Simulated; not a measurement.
# Ba2Zn2P2F2O, PBE: a self-consistent calculation at fixed positions

Program: an electronic-structure code (development build), plane waves with its own PAW datasets. The cell is a crystal's, with a point defect. It was generated, and needn't be a real material.

## Input

Lengths are in Å, energies in eV and positions fractional. Keys for the starting density, mixing and convergence are left out.

```yaml
crystal:
  lattice:
    - [4.321897, -0.014848, 0.007995]
    - [-0.014848, 4.272141, -0.00875]
    - [0.018193, -0.019911, 9.766777]
  atoms:
    - { symbol: Ba, position: [0.261442, 0.264222, 0.33115] }
    - { symbol: Ba, position: [0.731249, 0.721441, 0.665552] }
    - { symbol: Zn, position: [0.245987, 0.748077, 0.998119] }
    - { symbol: Zn, position: [0.749812, 0.255521, 0.008566] }
    - { symbol: P, position: [0.75221, 0.741459, 0.148122] }
    - { symbol: P, position: [0.251881, 0.241508, 0.842415] }
    - { symbol: F, position: [0.261358, 0.751418, 0.504636] }
    - { symbol: F, position: [0.741383, 0.232315, 0.488431] }
    - { symbol: O, position: [0.326229, 0.158937, 0.042118] }
kpoints:
  mp_grid: { grid: [4, 4, 2], shift: [0.0, 0.0, 0.0] }
magnetization:
  spin_polarized: false
scf:
  occupations: { method: fermi_dirac }
  lower_state_search: "off"
hamiltonian:
  pseudopotentials: { kind: paw }
  xc: pbe
basis:
  ecutwfc: 420
```

## Result

- Free energy: -22239.1900 eV per cell, -2471.0211 eV per atom (its zero depends on the PAW datasets)
- Energy extrapolated to zero smearing: -22239.1800 eV per cell
- Valence electrons: 74
- k-points at the start of the run: 20
- Spin: not polarised

Electrons near each atom are the smooth valence density's integral over a sphere (radii in Å: Ba 1.40, Zn 1.40, P 1.39, F 0.96, O 0.95). The spheres may overlap, only waves up to 11 Å⁻¹ are summed, and the values aren't ionic charges.

| Atom | Electrons |
|---|---|
| Ba 1 | 7.35 |
| Ba 2 | 7.33 |
| Zn 3 | 11.60 |
| Zn 4 | 11.49 |
| P 5 | 4.46 |
| P 6 | 4.48 |
| F 7 | 6.69 |
| F 8 | 6.69 |
| O 9 | 5.70 |

Long-wave Fourier components of the smooth valence density, as its integral over the cell times exp(-iG·r), in electrons:

| h k l | d, Å | Re | Im |
|---|---|---|---|
| 0 0 1 | 9.767 | 11.4 | -2.32 |
| 0 0 2 | 4.883 | 29.1 | -3.33 |
| 1 0 0 | 4.322 | -3.99 | -4.49 |
| 0 1 0 | 4.272 | 1.56 | -4.25 |
| 1 0 1 | 3.958 | -4.84 | -3.86 |
| 1 0 -1 | 3.947 | 3.43 | -4.53 |
| 0 1 -1 | 3.920 | 8.57 | -3.12 |
| 0 1 1 | 3.908 | -4.45 | -4.82 |
| 0 0 3 | 3.256 | 12.8 | -5.46 |
| 1 0 2 | 3.242 | 6.62 | -2.01 |
| 1 0 -2 | 3.231 | -10.4 | -4.41 |
| 0 1 -2 | 3.222 | -5.67 | -2.12 |
| 0 1 2 | 3.209 | 11.4 | -3.44 |
| 1 -1 0 | 3.049 | -15.2 | -4.02 |

This state isn't known to be the ground state.
